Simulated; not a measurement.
# Al2N2, PBE: a self-consistent calculation at fixed positions

Program: an electronic-structure code (development build), plane waves with its own PAW datasets. The cell is strained, with displaced atoms. It was generated, and needn't be a real material.

## Input

Lengths are in Å, energies in eV and positions fractional. Keys for the starting density, mixing and convergence are left out.

```yaml
crystal:
  lattice:
    - [-2.031226, 3.946507, 2.038817]
    - [1.971132, -0.058538, 2.095801]
    - [1.852093, 1.853436, 0.060501]
  atoms:
    - { symbol: Al, position: [0.002246, 0.986446, 0.018773] }
    - { symbol: Al, position: [0.486837, 0.501186, 0.009464] }
    - { symbol: "N", position: [0.263067, 0.744437, 0.440429] }
    - { symbol: "N", position: [0.764176, 0.268028, 0.437336] }
kpoints:
  mp_grid: { grid: [4, 7, 8], shift: [0.5, 0.5, 0.0] }
magnetization:
  spin_polarized: false
scf:
  occupations: { method: fermi_dirac }
  lower_state_search: "off"
hamiltonian:
  pseudopotentials: { kind: paw }
  xc: pbe
basis:
  ecutwfc: 420
```

## Result

- Free energy: -1846.6031 eV per cell, -461.6508 eV per atom (its zero depends on the PAW datasets)
- Energy extrapolated to zero smearing: -1846.6031 eV per cell
- Valence electrons: 16
- k-points at the start of the run: 112
- Spin: not polarised

Electrons near each atom are the smooth valence density's integral over a sphere (radii in Å: Al 1.40, N 1.02). The spheres may overlap, only waves up to 11 Å⁻¹ are summed, and the values aren't ionic charges.

| Atom | Electrons |
|---|---|
| Al 1 | 4.01 |
| Al 2 | 4.08 |
| N 3 | 5.40 |
| N 4 | 5.31 |

Long-wave Fourier components of the smooth valence density, as its integral over the cell times exp(-iG·r), in electrons:

| h k l | d, Å | Re | Im |
|---|---|---|---|
| 1 0 0 | 4.616 | 0.04 | -0.11 |
| 0 1 0 | 2.480 | -0.46 | 0.06 |
| 1 -1 0 | 2.351 | -5.46 | 0.28 |
| 0 1 1 | 2.311 | 0.36 | 0.11 |
| 2 0 0 | 2.308 | -5.29 | 1.00 |
| 1 0 1 | 2.265 | 0.02 | 0.02 |
| 1 1 1 | 2.252 | -5.04 | -1.42 |
| 0 0 1 | 2.164 | -4.60 | -1.95 |
| 1 1 0 | 2.050 | 4.43 | -0.57 |
| 2 0 1 | 1.923 | 3.69 | 0.86 |
| 1 -1 -1 | 1.921 | 3.37 | -1.71 |
| 2 -1 0 | 1.847 | 0.27 | 0.02 |
| 2 1 1 | 1.822 | -0.28 | 0.00 |
| 1 0 -1 | 1.751 | -0.02 | 0.06 |

This state isn't known to be the ground state.
